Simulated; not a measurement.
# Au4Sr4Sb4, r2SCAN: a self-consistent calculation at fixed positions

Program: an electronic-structure code (development build), plane waves with its own PAW datasets. The cell is strained, with displaced atoms. It was generated, and needn't be a real material.

## Input

Lengths are in Å, energies in eV and positions fractional. Keys for the starting density, mixing and convergence are left out.

```yaml
crystal:
  lattice:
    - [7.103207, 4.081855, -0.005392]
    - [-2.325937, 4.009458, 0.04597]
    - [-0.0478, 0.071203, 8.661337]
  atoms:
    - { symbol: Au, position: [0.995159, 0.985302, 0.011533] }
    - { symbol: Au, position: [0.491638, 0.503243, 0.996614] }
    - { symbol: Au, position: [0.007166, 0.002259, 0.507443] }
    - { symbol: Au, position: [0.496439, 0.498983, 0.515132] }
    - { symbol: Sr, position: [0.179981, 0.480588, 0.264019] }
    - { symbol: Sr, position: [0.659843, 0.017057, 0.256584] }
    - { symbol: Sr, position: [0.336788, 0.980319, 0.75752] }
    - { symbol: Sr, position: [0.843052, 0.501963, 0.74657] }
    - { symbol: Sb, position: [0.165292, 0.516241, 0.753123] }
    - { symbol: Sb, position: [0.651248, 0.989295, 0.761491] }
    - { symbol: Sb, position: [0.345805, 0.993818, 0.241159] }
    - { symbol: Sb, position: [0.831303, 0.510819, 0.238431] }
kpoints:
  mp_grid: { grid: [3, 4, 2], shift: [0.5, 0.5, 0.5] }
magnetization:
  spin_polarized: false
scf:
  occupations: { method: fermi_dirac, width: 0.0126 }
  lower_state_search: "off"
hamiltonian:
  pseudopotentials: { kind: paw }
  xc: r2scan
basis:
  ecutwfc: 500
```

## Result

- Free energy: -92866.7253 eV per cell, -7738.8938 eV per atom (its zero depends on the PAW datasets)
- Energy extrapolated to zero smearing: -92866.7248 eV per cell
- Valence electrons: 176
- k-points at the start of the run: 12
- Spin: not polarised

Electrons near each atom are the smooth valence density's integral over a sphere (radii in Å: Au 1.40, Sr 1.40, Sb 1.40). The spheres may overlap, only waves up to 11 Å⁻¹ are summed, and the values aren't ionic charges.

| Atom | Electrons |
|---|---|
| Au 1 | 17.68 |
| Au 2 | 17.70 |
| Au 3 | 17.72 |
| Au 4 | 17.72 |
| Sr 5 | 8.29 |
| Sr 6 | 8.38 |
| Sr 7 | 8.41 |
| Sr 8 | 8.29 |
| Sb 9 | 13.32 |
| Sb 10 | 13.30 |
| Sb 11 | 13.35 |
| Sb 12 | 13.26 |

Long-wave Fourier components of the smooth valence density, as the integral over the cell of the density times exp(-iG·r), in electrons:

| h k l | d, Å | Re | Im |
|---|---|---|---|
| 0 0 1 | 8.660 | 2.19 | 1.66 |
| 1 0 0 | 8.192 | -2.77 | -2.31 |
| 1 0 -1 | 5.955 | -1.93 | 2.57 |
| 1 0 1 | 5.948 | 0.26 | 0.25 |
| 0 1 0 | 4.635 | 0.01 | 4.02 |
| 0 0 2 | 4.330 | -12.2 | -4.53 |
| 0 1 1 | 4.120 | -1.90 | 0.08 |
| 2 0 0 | 4.096 | 27.6 | 2.23 |
| 0 1 -1 | 4.053 | 3.79 | 4.34 |
| 1 -1 0 | 4.041 | 21.4 | 0.07 |
| 1 1 0 | 4.027 | 22.4 | 1.78 |
| 1 0 -2 | 3.830 | 1.44 | 1.58 |
| 1 0 2 | 3.826 | 2.82 | -3.02 |
| 2 0 -1 | 3.705 | -18.2 | 0.73 |

This state isn't known to be the ground state.
